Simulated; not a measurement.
# F12Mn2Cs4K2, r2SCAN: a self-consistent calculation at fixed positions

Program: an electronic-structure code (development build), plane waves with its own PAW datasets. The cell is a crystal's, with a point defect. It was generated, and needn't be a real material.

## Input

Lengths are in Å, energies in eV and positions fractional. Keys for the starting density, mixing and convergence are left out.

```yaml
crystal:
  lattice:
    - [-3.289057, 3.138412, 4.557631]
    - [6.308883, 0.02673, -0.201877]
    - [3.342517, 9.578175, -4.632308]
  atoms:
    - { symbol: F, position: [0.311222, 0.217038, 0.879314] }
    - { symbol: F, position: [0.848836, 0.238371, 0.405545] }
    - { symbol: F, position: [0.173761, 0.778351, 0.594821] }
    - { symbol: F, position: [0.637103, 0.737797, 0.124225] }
    - { symbol: F, position: [0.11408, 0.216245, 0.106109] }
    - { symbol: F, position: [0.610211, 0.213527, 0.609052] }
    - { symbol: F, position: [0.109763, 0.780848, 0.096947] }
    - { symbol: F, position: [0.613457, 0.795272, 0.599272] }
    - { symbol: F, position: [0.361193, 0.774153, 0.398638] }
    - { symbol: F, position: [0.876705, 0.754014, 0.908623] }
    - { symbol: F, position: [0.378006, 0.2086, 0.398457] }
    - { symbol: Mn, position: [0.895168, 0.194099, 0.882018] }
    - { symbol: Cs, position: [0.369154, 0.758211, 0.876656] }
    - { symbol: Cs, position: [0.872344, 0.740312, 0.367065] }
    - { symbol: Cs, position: [0.095656, 0.237841, 0.61112] }
    - { symbol: Cs, position: [0.634095, 0.248697, 0.129766] }
    - { symbol: F, position: [0.969919, 0.985468, 0.998993] }
    - { symbol: Mn, position: [0.506383, 0.027135, 0.493552] }
    - { symbol: K, position: [0.256139, 0.491394, 0.244309] }
    - { symbol: K, position: [0.765824, 0.523495, 0.734428] }
kpoints:
  mp_grid: { grid: [4, 4, 2], shift: [0.0, 0.5, 0.5] }
magnetization:
  spin_polarized: false
scf:
  occupations: { method: fermi_dirac }
  lower_state_search: "off"
hamiltonian:
  pseudopotentials: { kind: paw }
  xc: r2scan
basis:
  ecutwfc: 500
```

## Result

- Free energy: -43357.1986 eV per cell, -2167.8599 eV per atom (its zero depends on the PAW datasets)
- Energy extrapolated to zero smearing: -43356.8556 eV per cell
- Valence electrons: 168
- k-points at the start of the run: 16
- Spin: not polarised

Electrons near each atom are the smooth valence density's integral over a sphere (radii in Å: F 0.96, Mn 1.40, Cs 1.40, K 1.40). The spheres may overlap, only waves up to 11 Å⁻¹ are summed, and the values aren't ionic charges.

| Atom | Electrons |
|---|---|
| F 1 | 6.65 |
| F 2 | 6.73 |
| F 3 | 6.73 |
| F 4 | 6.68 |
| F 5 | 6.63 |
| F 6 | 6.74 |
| F 7 | 6.65 |
| F 8 | 6.72 |
| F 9 | 6.71 |
| F 10 | 6.64 |
| F 11 | 6.75 |
| Mn 12 | 14.28 |
| Cs 13 | 6.68 |
| Cs 14 | 6.69 |
| Cs 15 | 6.70 |
| Cs 16 | 6.68 |
| F 17 | 6.57 |
| Mn 18 | 15.31 |
| K 19 | 7.98 |
| K 20 | 7.92 |

Long-wave Fourier components of the smooth valence density, as its integral over the cell times exp(-iG·r), in electrons:

| h k l | d, Å | Re | Im |
|---|---|---|---|
| 0 0 1 | 10.418 | -4.19 | 3.48 |
| 1 -1 0 | 5.450 | -7.95 | 5.02 |
| 1 0 0 | 5.371 | 1.03 | 3.82 |
| 1 -1 -1 | 5.313 | 26.8 | 8.17 |
| 0 1 1 | 5.301 | -0.79 | 4.01 |
| 0 0 2 | 5.209 | 25.5 | 5.13 |
| 1 0 1 | 5.152 | 18.7 | 7.68 |
| 0 1 0 | 4.998 | 20.9 | -5.98 |
| 0 1 2 | 4.492 | 43.6 | 4.42 |
| 1 0 -1 | 4.468 | 43.0 | -2.32 |
| 1 -1 1 | 4.457 | 33.7 | 3.88 |
| 1 -1 -2 | 4.241 | -3.98 | 0.47 |
| 1 0 2 | 4.114 | -3.04 | 6.01 |
| 0 1 -1 | 3.987 | -9.63 | -3.63 |

This state isn't known to be the ground state.
